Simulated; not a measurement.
# Cl4Y4, a composed functional: a self-consistent calculation at fixed positions

Program: an electronic-structure code (development build), plane waves with its own PAW datasets. The cell is strained, with displaced atoms. It was generated, and needn't be a real material.

## Input

Lengths are in Å, energies in eV and positions fractional. Keys for the starting density, mixing and convergence are left out.

```yaml
crystal:
  lattice:
    - [5.682814, 3.212468, 0.002553]
    - [-1.890998, 3.206799, 0.013303]
    - [1.881128, 1.100797, 9.29314]
  atoms:
    - { symbol: Cl, position: [0.098017, 0.456238, 0.177698] }
    - { symbol: Cl, position: [0.594572, 0.03003, 0.184384] }
    - { symbol: Cl, position: [0.397673, 0.966042, 0.847599] }
    - { symbol: Cl, position: [0.907027, 0.519885, 0.799806] }
    - { symbol: "Y", position: [0.30973, 0.506442, 0.655607] }
    - { symbol: "Y", position: [0.719524, 0.966819, 0.672079] }
    - { symbol: "Y", position: [0.229966, 0.985284, 0.379718] }
    - { symbol: "Y", position: [0.69153, 0.533, 0.379698] }
kpoints:
  mp_grid: { grid: [3, 5, 2], shift: [0.0, 0.0, 0.5] }
magnetization:
  spin_polarized: false
scf:
  occupations: { method: gaussian, width: 0.0155 }
  lower_state_search: "off"
hamiltonian:
  pseudopotentials: { kind: paw }
  xc:
    exchange: { pbe: { weight: 1.0, kappa: 0.587, mu: 0.2353 } }
    correlation: pbesol
basis:
  ecutwfc: 420
```

## Result

- Free energy: -19783.5335 eV per cell, -2472.9417 eV per atom (its zero depends on the PAW datasets)
- Energy extrapolated to zero smearing: -19783.5326 eV per cell
- Valence electrons: 72
- k-points at the start of the run: 15
- Spin: not polarised

Electrons near each atom are the smooth valence density's integral over a sphere (radii in Å: Cl 1.28, Y 1.40). The spheres may overlap, only waves up to 11 Å⁻¹ are summed, and the values aren't ionic charges.

| Atom | Electrons |
|---|---|
| Cl 1 | 6.19 |
| Cl 2 | 6.24 |
| Cl 3 | 6.34 |
| Cl 4 | 6.30 |
| Y 5 | 8.99 |
| Y 6 | 9.07 |
| Y 7 | 8.82 |
| Y 8 | 8.87 |

Long-wave Fourier components of the smooth valence density, as its integral over the cell times exp(-iG·r), in electrons:

| h k l | d, Å | Re | Im |
|---|---|---|---|
| 0 0 1 | 9.292 | -13.6 | 3.06 |
| 1 0 0 | 6.354 | -7.06 | -0.45 |
| 1 0 1 | 5.913 | 1.67 | -2.11 |
| 1 0 -1 | 4.762 | 4.33 | 1.30 |
| 0 0 2 | 4.646 | -18.6 | 1.53 |
| 1 0 2 | 4.241 | 1.04 | -2.35 |
| 0 1 0 | 3.722 | -0.28 | 2.97 |
| 0 1 1 | 3.464 | -1.49 | -2.75 |
| 0 1 -1 | 3.447 | 4.68 | -1.56 |
| 1 0 -2 | 3.398 | -1.14 | -2.75 |
| 2 0 1 | 3.242 | -3.79 | 1.17 |
| 1 -1 0 | 3.239 | -7.23 | 1.10 |
| 1 1 0 | 3.185 | -9.99 | -1.28 |
| 2 0 0 | 3.177 | -13.4 | -3.32 |

This state isn't known to be the ground state.
